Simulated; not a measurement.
# Sb2P2O10, r2SCAN: a self-consistent calculation at fixed positions

Program: an electronic-structure code (development build), plane waves with its own PAW datasets. The cell is a slab in vacuum. It was generated, and needn't be a real material.

## Input

Lengths are in Å, energies in eV and positions fractional. Keys for the starting density, mixing and convergence are left out.

```yaml
crystal:
  lattice:
    - [5.189198, 0.0, 0.0]
    - [-0.85858, 5.115361, 0.0]
    - [0.0, 0.0, 19.102486]
  atoms:
    - { symbol: Sb, position: [0.027949, 0.027692, 0.009815] }
    - { symbol: Sb, position: [0.24588, 0.247248, 0.17878] }
    - { symbol: P, position: [0.695063, 0.048498, 0.259093] }
    - { symbol: P, position: [0.780098, 0.490383, 0.105482] }
    - { symbol: O, position: [0.054775, 0.486242, 0.141492] }
    - { symbol: O, position: [0.766279, 0.220906, 0.05369] }
    - { symbol: O, position: [0.442592, 0.013025, 0.219413] }
    - { symbol: O, position: [0.741922, 0.282697, 0.304158] }
    - { symbol: O, position: [0.890224, 0.031767, 0.207447] }
    - { symbol: O, position: [0.682786, 0.800873, 0.308268] }
    - { symbol: O, position: [0.582096, 0.442979, 0.150476] }
    - { symbol: O, position: [0.804278, 0.715307, 0.04635] }
    - { symbol: O, position: [0.278248, 0.438029, 0.263506] }
    - { symbol: O, position: [0.225642, 0.022428, 0.095553] }
kpoints:
  mp_grid: { grid: [4, 4, 1], shift: [0.0, 0.0, 0.0] }
magnetization:
  spin_polarized: false
scf:
  occupations: { method: fermi_dirac }
  lower_state_search: "off"
hamiltonian:
  pseudopotentials: { kind: paw }
  xc: r2scan
basis:
  ecutwfc: 500
```

## Result

- Free energy: -20192.9473 eV per cell, -1442.3534 eV per atom (its zero depends on the PAW datasets)
- Energy extrapolated to zero smearing: -20192.8253 eV per cell
- Valence electrons: 100
- k-points at the start of the run: 10
- Spin: not polarised

Electrons near each atom are the smooth valence density's integral over a sphere (radii in Å: Sb 1.40, P 1.39, O 0.95). The spheres may overlap, only waves up to 11 Å⁻¹ are summed, and the values aren't ionic charges.

| Atom | Electrons |
|---|---|
| Sb 1 | 13.37 |
| Sb 2 | 14.30 |
| P 3 | 10.71 |
| P 4 | 9.58 |
| O 5 | 6.01 |
| O 6 | 5.83 |
| O 7 | 6.09 |
| O 8 | 5.77 |
| O 9 | 6.09 |
| O 10 | 5.60 |
| O 11 | 6.24 |
| O 12 | 5.91 |
| O 13 | 5.50 |
| O 14 | 5.79 |

Long-wave Fourier components of the smooth valence density, as the integral over the cell of the density times exp(-iG·r), in electrons:

| h k l | d, Å | Re | Im |
|---|---|---|---|
| 0 0 1 | 19.102 | 45.9 | -67.4 |
| 0 0 2 | 9.551 | -14.8 | -36.4 |
| 0 0 3 | 6.367 | -1.49 | 1.37 |
| 1 0 0 | 5.118 | 10.8 | 4.88 |
| 0 1 0 | 5.115 | 12.9 | -21.9 |
| 1 0 1 | 4.943 | 17.5 | 1.20 |
| 1 0 -1 | 4.943 | 15.7 | -3.98 |
| 0 1 1 | 4.941 | -8.15 | -12.1 |
| 0 1 -1 | 4.941 | 27.6 | -6.76 |
| 0 0 4 | 4.776 | 12.2 | -6.24 |
| 1 0 2 | 4.511 | 8.93 | -1.35 |
| 1 0 -2 | 4.511 | 27.6 | 12.2 |
| 0 1 2 | 4.509 | -5.75 | 11.2 |
| 0 1 -2 | 4.509 | 19.7 | 8.72 |

This state isn't known to be the ground state.
